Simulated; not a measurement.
# IBi2YO4As4Al4, r2SCAN: a self-consistent calculation at fixed positions

Program: an electronic-structure code (development build), plane waves with its own PAW datasets. The cell is a stack of two films. It was generated, and needn't be a real material.

## Input

Lengths are in Å, energies in eV and positions fractional. Keys for the starting density, mixing and convergence are left out.

```yaml
crystal:
  lattice:
    - [3.451433, 0.074582, -0.074759]
    - [-0.243408, -12.1421, -0.281778]
    - [-0.131734, 0.152139, 6.549783]
  atoms:
    - { symbol: I, position: [0.813978, 0.721373, 0.227798] }
    - { symbol: Bi, position: [0.302784, 0.960829, 0.250796] }
    - { symbol: Bi, position: [0.263698, 0.477131, 0.249606] }
    - { symbol: "Y", position: [0.792447, 0.218257, 0.233631] }
    - { symbol: O, position: [0.802609, 0.035842, 0.341988] }
    - { symbol: O, position: [0.309143, 0.128652, 0.100056] }
    - { symbol: O, position: [0.761903, 0.392408, 0.127443] }
    - { symbol: O, position: [0.279032, 0.293922, 0.378139] }
    - { symbol: As, position: [0.938679, 0.463408, 0.736445] }
    - { symbol: As, position: [0.926544, 0.973208, 0.725629] }
    - { symbol: As, position: [0.439599, 0.228565, 0.894948] }
    - { symbol: As, position: [0.388378, 0.732269, 0.59798] }
    - { symbol: Al, position: [0.387942, 0.594407, 0.911436] }
    - { symbol: Al, position: [0.426577, 0.093315, 0.592537] }
    - { symbol: Al, position: [0.424283, 0.837979, 0.890895] }
    - { symbol: Al, position: [0.434338, 0.346104, 0.604254] }
kpoints:
  mp_grid: { grid: [5, 2, 3], shift: [0.0, 0.0, 0.0] }
magnetization:
  spin_polarized: false
scf:
  occupations: { method: fermi_dirac }
  lower_state_search: "off"
hamiltonian:
  pseudopotentials: { kind: paw }
  xc: r2scan
basis:
  ecutwfc: 500
```

## Result

- Free energy: -60098.9281 eV per cell, -3756.1830 eV per atom (its zero depends on the PAW datasets)
- Energy extrapolated to zero smearing: -60098.8423 eV per cell
- Valence electrons: 154
- k-points at the start of the run: 16
- Spin: not polarised

Electrons near each atom are the smooth valence density's integral over a sphere (radii in Å: I 1.40, Bi 1.40, Y 1.40, O 0.95, As 1.40, Al 1.40). The spheres may overlap, only waves up to 11 Å⁻¹ are summed, and the values aren't ionic charges.

| Atom | Electrons |
|---|---|
| I 1 | 15.19 |
| Bi 2 | 13.15 |
| Bi 3 | 12.94 |
| Y 4 | 9.47 |
| O 5 | 5.87 |
| O 6 | 5.82 |
| O 7 | 5.75 |
| O 8 | 5.95 |
| As 9 | 14.33 |
| As 10 | 14.19 |
| As 11 | 14.43 |
| As 12 | 14.06 |
| Al 13 | 2.09 |
| Al 14 | 2.30 |
| Al 15 | 2.22 |
| Al 16 | 3.39 |

Long-wave Fourier components of the smooth valence density, as its integral over the cell times exp(-iG·r), in electrons:

| h k l | d, Å | Re | Im |
|---|---|---|---|
| 0 1 0 | 12.124 | 2.86 | -8.32 |
| 0 0 1 | 6.540 | 0.74 | -17.0 |
| 0 2 0 | 6.062 | 0.93 | 5.05 |
| 0 1 -1 | 5.874 | 0.24 | -15.9 |
| 0 1 1 | 5.644 | -2.88 | -18.3 |
| 0 2 -1 | 4.556 | 1.23 | -9.81 |
| 0 2 1 | 4.343 | -8.36 | 1.97 |
| 0 3 0 | 4.041 | 7.34 | -12.3 |
| 0 3 -1 | 3.514 | -8.13 | 16.0 |
| 1 0 0 | 3.447 | 0.32 | -4.76 |
| 0 3 1 | 3.367 | -19.1 | 5.11 |
| 1 -1 0 | 3.354 | 1.06 | -4.75 |
| 1 1 0 | 3.279 | -6.77 | 4.57 |
| 0 0 2 | 3.270 | -47.4 | -9.28 |

This state isn't known to be the ground state.
